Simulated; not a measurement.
# Zr6In2, a composed functional: a self-consistent calculation at fixed positions

Program: an electronic-structure code (development build), plane waves with its own PAW datasets. The cell is strained, with displaced atoms. It was generated, and needn't be a real material.

## Input

Lengths are in Å, energies in eV and positions fractional. Keys for the starting density, mixing and convergence are left out.

```yaml
crystal:
  lattice:
    - [8.876806, 0.060829, -0.034275]
    - [0.030414, 4.471345, 0.026997]
    - [-0.017137, 0.026997, 4.453376]
  atoms:
    - { symbol: Zr, position: [0.011135, 0.475983, 0.534699] }
    - { symbol: Zr, position: [0.484181, 0.538683, 0.474258] }
    - { symbol: Zr, position: [0.259975, 0.984709, 0.488529] }
    - { symbol: Zr, position: [0.771758, 0.998639, 0.517193] }
    - { symbol: Zr, position: [0.242838, 0.500215, 0.014862] }
    - { symbol: Zr, position: [0.739498, 0.473579, 0.994672] }
    - { symbol: In, position: [0.994509, 0.9985, 0.986211] }
    - { symbol: In, position: [0.511421, 0.992784, 0.012618] }
kpoints:
  mp_grid: { grid: [2, 4, 4], shift: [0.5, 0.0, 0.5] }
magnetization:
  spin_polarized: false
scf:
  occupations: { method: fermi_dirac }
  lower_state_search: "off"
hamiltonian:
  pseudopotentials: { kind: paw }
  xc:
    exchange: { pbe: { weight: 1.0, kappa: 0.662, mu: 0.128 } }
    correlation: { pbe: { weight: 1.0, beta: 0.0311 } }
basis:
  ecutwfc: 420
```

## Result

- Free energy: -35902.2679 eV per cell, -4487.7835 eV per atom (its zero depends on the PAW datasets)
- Energy extrapolated to zero smearing: -35902.1348 eV per cell
- Valence electrons: 98
- k-points at the start of the run: 16
- Spin: not polarised

Electrons near each atom are the smooth valence density's integral over a sphere (radii in Å: Zr 1.40, In 1.40). The spheres may overlap, only waves up to 11 Å⁻¹ are summed, and the values aren't ionic charges.

| Atom | Electrons |
|---|---|
| Zr 1 | 10.14 |
| Zr 2 | 10.14 |
| Zr 3 | 10.16 |
| Zr 4 | 10.10 |
| Zr 5 | 10.15 |
| Zr 6 | 10.08 |
| In 7 | 11.74 |
| In 8 | 11.71 |

Long-wave Fourier components of the smooth valence density, as its integral over the cell times exp(-iG·r), in electrons:

| h k l | d, Å | Re | Im |
|---|---|---|---|
| 1 0 0 | 8.876 | 0.63 | -0.67 |
| 0 1 0 | 4.471 | 3.28 | 0.82 |
| 0 0 1 | 4.453 | 3.13 | 0.34 |
| 2 0 0 | 4.438 | 2.99 | 1.25 |
| 1 1 0 | 4.015 | 2.71 | -0.98 |
| 1 0 -1 | 3.993 | 1.74 | -2.23 |
| 1 -1 0 | 3.971 | -1.48 | 5.76 |
| 1 0 1 | 3.968 | -3.06 | 7.02 |
| 0 1 1 | 3.174 | 3.64 | -1.53 |
| 2 1 0 | 3.171 | 3.28 | 4.29 |
| 2 0 -1 | 3.156 | 3.37 | -5.41 |
| 0 1 -1 | 3.136 | 2.54 | -2.11 |
| 2 0 1 | 3.131 | 3.58 | -4.20 |
| 2 -1 0 | 3.128 | 4.52 | 1.55 |

This state isn't known to be the ground state.
